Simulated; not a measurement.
# Nb2H4Ru, PBE +U: a self-consistent calculation at fixed positions

Program: an electronic-structure code (development build), plane waves with its own PAW datasets. The cell is a crystal's, with a point defect. It was generated, and needn't be a real material.

## Input

Lengths are in Å, energies in eV and positions fractional. Keys for the starting density, mixing and convergence are left out.

```yaml
crystal:
  lattice:
    - [-2.531697, -0.020185, 2.511441]
    - [2.525838, 0.015331, 2.505581]
    - [0.035516, 4.936188, -0.004854]
  atoms:
    - { symbol: Nb, position: [0.983887, 0.013335, 0.9791] }
    - { symbol: Nb, position: [0.453718, 0.486475, 0.46403] }
    - { symbol: H, position: [0.03131, 0.489024, 0.242132] }
    - { symbol: H, position: [0.493021, 0.971441, 0.745286] }
    - { symbol: H, position: [0.938958, 0.56748, 0.748635] }
    - { symbol: H, position: [0.49877, 0.945354, 0.253243] }
    - { symbol: Ru, position: [0.940484, 0.026676, 0.50578] }
kpoints:
  mp_grid: { grid: [5, 5, 4], shift: [0.0, 0.0, 0.5] }
magnetization:
  spin_polarized: false
scf:
  occupations: { method: fermi_dirac }
  lower_state_search: "off"
hamiltonian:
  pseudopotentials: { kind: paw }
  xc: pbe
  hubbard:
    projectors: all-electron-ortho-atomic
    sites: [{ species: Ru, l: d, u_eff: 2.66 }]
basis:
  ecutwfc: 420
```

## Result

- Free energy: -15041.2903 eV per cell, -2148.7558 eV per atom (its zero depends on the PAW datasets)
- Energy extrapolated to zero smearing: -15041.2386 eV per cell
- Valence electrons: 46
- k-points at the start of the run: 50
- Spin: not polarised

Electrons near each atom are the smooth valence density's integral over a sphere (radii in Å: Nb 1.40, H 0.66, Ru 1.40). The spheres may overlap, only waves up to 11 Å⁻¹ are summed, and the values aren't ionic charges.

| Atom | Electrons |
|---|---|
| Nb 1 | 11.48 |
| Nb 2 | 11.73 |
| H 3 | 0.69 |
| H 4 | 0.66 |
| H 5 | 0.67 |
| H 6 | 0.68 |
| Ru 7 | 16.07 |

Eigenvalues of the Hubbard occupation matrices (for one spin):

- Ru 7 4d: 0.66 0.69 0.78 0.79 0.81

Long-wave Fourier components of the smooth valence density, as its integral over the cell times exp(-iG·r), in electrons:

| h k l | d, Å | Re | Im |
|---|---|---|---|
| 0 0 1 | 4.936 | -13.0 | -0.46 |
| 1 0 0 | 3.566 | 10.6 | 2.65 |
| 0 1 0 | 3.558 | 11.0 | -2.59 |
| 1 0 -1 | 2.906 | 4.77 | -3.58 |
| 0 1 1 | 2.898 | 3.16 | 4.41 |
| 1 0 1 | 2.875 | 2.67 | 1.57 |
| 0 1 -1 | 2.874 | 3.47 | -1.15 |
| 1 -1 0 | 2.529 | 15.7 | 6.38 |
| 1 1 0 | 2.509 | 16.2 | 3.52 |
| 0 0 2 | 2.468 | 15.6 | 3.08 |
| 1 -1 -1 | 2.264 | -6.51 | -3.66 |
| 1 1 -1 | 2.238 | -6.67 | -2.85 |
| 1 -1 1 | 2.238 | -5.19 | -3.68 |
| 1 1 1 | 2.235 | -6.05 | -3.02 |

This state isn't known to be the ground state.
